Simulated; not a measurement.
# TbB2Co3, a composed functional: a self-consistent calculation at fixed positions

Program: an electronic-structure code (development build), plane waves with its own PAW datasets. The cell is a known structure type with other elements put in, at an estimated volume. It was generated, and needn't be a real material.

## Input

Lengths are in Å, energies in eV and positions fractional. Keys for the starting density, mixing and convergence are left out.

```yaml
crystal:
  lattice:
    - [2.492633, 4.317365, 0.0]
    - [-2.492633, 4.317365, 0.0]
    - [0.0, 0.0, 2.985855]
  atoms:
    - { symbol: Tb, position: [0.0, 0.0, 0.0] }
    - { symbol: B, position: [0.3333, 0.3334, 0.0] }
    - { symbol: B, position: [0.6666, 0.6667, 0.0] }
    - { symbol: Co, position: [0.5, 0.5, 0.5] }
    - { symbol: Co, position: [0.5, 0.0, 0.5] }
    - { symbol: Co, position: [0.0, 0.5, 0.5] }
kpoints:
  mp_grid: { grid: [3, 3, 4], shift: [0, 0, 0] }
magnetization:
  spin_polarized: false
scf:
  occupations: { method: fermi_dirac }
hamiltonian:
  pseudopotentials: { kind: paw }
  xc:
    exchange: pbe
    correlation: pbe
    exx: { coeff: 0.497, omega: 0.264 }
basis:
  ecutwfc: 420
```

## Result

The hybrid ran on the mesh above. Its free energy and density were then corrected to a 4×4×6 mesh, by adding the change that a PBE run showed between the two meshes.

- Free energy: -25619.0815 eV per cell, -4269.8469 eV per atom (its zero depends on the PAW datasets)
- Valence electrons: 76
- Spin: not polarised

Electrons near each atom are the smooth valence density's integral over a sphere (radii in Å: Tb 1.40, B 1.15, Co 1.39). The spheres may overlap, only waves up to 11 Å⁻¹ are summed, and the values aren't ionic charges.

| Atom | Electrons |
|---|---|
| Tb 1 | 16.77 |
| B 2 | 3.04 |
| B 3 | 3.04 |
| Co 4 | 17.52 |
| Co 5 | 17.57 |
| Co 6 | 17.52 |

Long-wave Fourier components of the smooth valence density, as its integral over the cell times exp(-iG·r), in electrons:

| h k l | d, Å | Re | Im |
|---|---|---|---|
| 0 1 0 | 4.317 | -2.13 | 0.00 |
| 1 0 0 | 4.317 | -2.26 | 0.00 |
| 1 1 0 | 4.317 | -2.26 | 0.00 |
| 0 0 1 | 2.986 | -23.9 | 0.00 |
| 1 -1 0 | 2.493 | 0.09 | 0.00 |
| 1 2 0 | 2.493 | 0.09 | 0.00 |
| 2 1 0 | 2.493 | 0.23 | 0.00 |
| 0 1 1 | 2.456 | 19.9 | 0.00 |
| 0 1 -1 | 2.456 | 20.0 | 0.00 |
| 1 0 1 | 2.456 | 19.9 | 0.00 |
| 1 0 -1 | 2.456 | 19.9 | 0.00 |
| 1 1 1 | 2.456 | 19.9 | 0.00 |
| 1 1 -1 | 2.456 | 19.9 | 0.00 |
| 0 2 0 | 2.159 | 38.1 | 0.00 |

This state isn't known to be the ground state.
